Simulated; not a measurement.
# H3AuK, r2SCAN: a self-consistent calculation at fixed positions

Program: an electronic-structure code (development build), plane waves with its own PAW datasets. The cell is a known structure type with other elements put in, then strained and with its atoms displaced. It was generated, and needn't be a real material.

## Input

Lengths are in Å, energies in eV and positions fractional. Keys for the starting density, mixing and convergence are left out.

```yaml
crystal:
  lattice:
    - [4.298667, 0.003577, 0.079779]
    - [0.003577, 4.152391, -0.016625]
    - [0.079779, -0.016625, 4.174553]
  atoms:
    - { symbol: H, position: [0.012548, 0.559833, 0.480174] }
    - { symbol: H, position: [0.52228, 0.027615, 0.454747] }
    - { symbol: H, position: [0.519267, 0.468445, 0.085946] }
    - { symbol: Au, position: [0.482511, 0.512675, 0.539314] }
    - { symbol: K, position: [0.996558, 0.997538, 0.0205] }
kpoints:
  mp_grid: { grid: [4, 4, 4], shift: [0.0, 0.5, 0.5] }
magnetization:
  spin_polarized: false
scf:
  occupations: { method: methfessel_paxton, width: 0.0677 }
  lower_state_search: "off"
hamiltonian:
  pseudopotentials: { kind: paw }
  xc: r2scan
basis:
  ecutwfc: 500
```

## Result

- Free energy: -14753.4695 eV per cell, -2950.6939 eV per atom (its zero depends on the PAW datasets)
- Energy extrapolated to zero smearing: -14753.4693 eV per cell
- Valence electrons: 31
- k-points at the start of the run: 32
- Spin: not polarised

Electrons near each atom are the smooth valence density's integral over a sphere (radii in Å: H 0.66, Au 1.40, K 1.40). The spheres may overlap, only waves up to 11 Å⁻¹ are summed, and the values aren't ionic charges.

| Atom | Electrons |
|---|---|
| H 1 | 0.56 |
| H 2 | 0.56 |
| H 3 | 0.57 |
| Au 4 | 17.71 |
| K 5 | 7.84 |

Long-wave Fourier components of the smooth valence density, as its integral over the cell times exp(-iG·r), in electrons:

| h k l | d, Å | Re | Im |
|---|---|---|---|
| 1 0 0 | 4.296 | -9.04 | -1.34 |
| 0 0 1 | 4.172 | -8.78 | 2.01 |
| 0 1 0 | 4.152 | -8.95 | 1.26 |
| 1 0 1 | 3.051 | 16.2 | -1.67 |
| 1 1 0 | 2.989 | 16.0 | 1.11 |
| 1 -1 0 | 2.983 | 15.7 | 1.79 |
| 0 1 -1 | 2.955 | 15.8 | 2.16 |
| 1 0 -1 | 2.938 | 15.0 | 4.34 |
| 0 1 1 | 2.931 | 15.1 | -4.22 |
| 1 -1 1 | 2.464 | -4.02 | 0.01 |
| 1 1 1 | 2.453 | -3.64 | 1.18 |
| 1 1 -1 | 2.406 | -3.63 | -2.14 |
| 1 -1 -1 | 2.391 | -2.86 | -3.23 |
| 2 0 0 | 2.148 | 12.3 | 1.57 |

This state isn't known to be the ground state.
